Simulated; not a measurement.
# NBiCa3, PBE: a self-consistent calculation at fixed positions

Program: an electronic-structure code (development build), plane waves with its own PAW datasets. The cell is strained, with displaced atoms. It was generated, and needn't be a real material.

## Input

Lengths are in Å, energies in eV and positions fractional. Keys for the starting density, mixing and convergence are left out.

```yaml
crystal:
  lattice:
    - [4.856132, 0.071104, 0.110025]
    - [0.071104, 4.910331, -0.053307]
    - [0.110025, -0.053307, 5.076756]
  atoms:
    - { symbol: "N", position: [0.544133, 0.528054, 0.473002] }
    - { symbol: Bi, position: [0.946843, 0.991265, 0.040565] }
    - { symbol: Ca, position: [0.051372, 0.515155, 0.500376] }
    - { symbol: Ca, position: [0.425605, 0.01826, 0.490768] }
    - { symbol: Ca, position: [0.501308, 0.494326, 0.964103] }
kpoints:
  mp_grid: { grid: [4, 4, 4], shift: [0.5, 0.0, 0.0] }
magnetization:
  spin_polarized: false
scf:
  occupations: { method: fermi_dirac }
  lower_state_search: "off"
hamiltonian:
  pseudopotentials: { kind: paw }
  xc: pbe
basis:
  ecutwfc: 420
```

## Result

- Free energy: -18235.1325 eV per cell, -3647.0265 eV per atom (its zero depends on the PAW datasets)
- Energy extrapolated to zero smearing: -18235.1318 eV per cell
- Valence electrons: 50
- k-points at the start of the run: 32
- Spin: not polarised

Electrons near each atom are the smooth valence density's integral over a sphere (radii in Å: N 1.02, Bi 1.40, Ca 1.40). The spheres may overlap, only waves up to 11 Å⁻¹ are summed, and the values aren't ionic charges.

| Atom | Electrons |
|---|---|
| N 1 | 4.68 |
| Bi 2 | 12.97 |
| Ca 3 | 8.56 |
| Ca 4 | 8.52 |
| Ca 5 | 8.48 |

Long-wave Fourier components of the smooth valence density, as its integral over the cell times exp(-iG·r), in electrons:

| h k l | d, Å | Re | Im |
|---|---|---|---|
| 0 0 1 | 5.072 | -1.09 | -2.48 |
| 0 1 0 | 4.908 | -0.60 | 1.04 |
| 1 0 0 | 4.851 | -0.69 | -0.73 |
| 1 0 1 | 3.587 | 6.71 | 4.19 |
| 0 1 -1 | 3.567 | 6.63 | 3.20 |
| 1 1 0 | 3.503 | 6.83 | 2.29 |
| 0 1 1 | 3.488 | 6.96 | -3.75 |
| 1 0 -1 | 3.430 | 4.89 | 9.19 |
| 1 -1 0 | 3.400 | 7.55 | -0.19 |
| 1 1 1 | 2.905 | 19.5 | 3.30 |
| 1 -1 1 | 2.887 | 19.1 | 2.94 |
| 1 1 -1 | 2.860 | 18.6 | 4.75 |
| 1 -1 -1 | 2.765 | 17.7 | 4.54 |
| 0 0 2 | 2.536 | 22.3 | 0.49 |

This state isn't known to be the ground state.
